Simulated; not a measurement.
# Se2O8Pb2, PBE: a self-consistent calculation at fixed positions

Program: an electronic-structure code (development build), plane waves with its own PAW datasets. The cell is a known structure type with other elements put in, then strained and with its atoms displaced. It was generated, and needn't be a real material.

## Input

Lengths are in Å, energies in eV and positions fractional. Keys for the starting density, mixing and convergence are left out.

```yaml
crystal:
  lattice:
    - [2.836384, 4.315372, 0.022938]
    - [2.807122, -4.296217, -0.012797]
    - [-0.013186, -0.030414, -7.311465]
  atoms:
    - { symbol: Se, position: [0.354401, 0.660358, 0.737056] }
    - { symbol: Se, position: [0.637917, 0.356034, 0.25119] }
    - { symbol: O, position: [0.243693, 0.749128, 0.930548] }
    - { symbol: O, position: [0.737262, 0.226756, 0.443579] }
    - { symbol: O, position: [0.728022, 0.235943, 0.064862] }
    - { symbol: O, position: [0.254075, 0.772612, 0.577123] }
    - { symbol: Pb, position: [0.967968, 0.984106, 0.011115] }
    - { symbol: Pb, position: [0.998768, 0.002824, 0.501959] }
    - { symbol: O, position: [0.710198, 0.771773, 0.740808] }
    - { symbol: O, position: [0.283238, 0.226771, 0.238632] }
    - { symbol: O, position: [0.807877, 0.737035, 0.255421] }
    - { symbol: O, position: [0.232164, 0.315751, 0.758237] }
kpoints:
  mp_grid: { grid: [4, 4, 3], shift: [0.0, 0.0, 0.0] }
magnetization:
  spin_polarized: false
scf:
  occupations: { method: fermi_dirac }
  lower_state_search: "off"
hamiltonian:
  pseudopotentials: { kind: paw }
  xc: pbe
basis:
  ecutwfc: 420
```

## Result

- Free energy: -39276.7650 eV per cell, -3273.0638 eV per atom (its zero depends on the PAW datasets)
- Energy extrapolated to zero smearing: -39276.7552 eV per cell
- Valence electrons: 108
- k-points at the start of the run: 26
- Spin: not polarised

Electrons near each atom are the smooth valence density's integral over a sphere (radii in Å: Se 1.40, O 0.95, Pb 1.40). The spheres may overlap, only waves up to 11 Å⁻¹ are summed, and the values aren't ionic charges.

| Atom | Electrons |
|---|---|
| Se 1 | 18.95 |
| Se 2 | 17.45 |
| O 3 | 5.79 |
| O 4 | 5.75 |
| O 5 | 5.82 |
| O 6 | 6.11 |
| Pb 7 | 12.12 |
| Pb 8 | 12.16 |
| O 9 | 5.79 |
| O 10 | 5.78 |
| O 11 | 5.75 |
| O 12 | 5.84 |

Long-wave Fourier components of the smooth valence density, as its integral over the cell times exp(-iG·r), in electrons:

| h k l | d, Å | Re | Im |
|---|---|---|---|
| 0 0 1 | 7.311 | -1.06 | 0.15 |
| 1 0 0 | 4.735 | 3.19 | 1.26 |
| 0 1 0 | 4.705 | 6.61 | 2.02 |
| 1 -1 0 | 4.306 | 10.9 | 0.54 |
| 1 0 -1 | 3.988 | -26.8 | 2.18 |
| 1 0 1 | 3.961 | 27.6 | 0.13 |
| 0 1 1 | 3.960 | -28.8 | -1.75 |
| 0 1 -1 | 3.954 | 27.7 | 0.84 |
| 1 -1 -1 | 3.724 | 30.7 | 2.79 |
| 1 -1 1 | 3.697 | -30.0 | -3.43 |
| 0 0 2 | 3.656 | -12.1 | -4.19 |
| 1 0 -2 | 2.904 | 27.7 | 2.24 |
| 0 1 2 | 2.889 | 29.6 | -2.41 |
| 0 1 -2 | 2.885 | 26.6 | -0.17 |

This state isn't known to be the ground state.
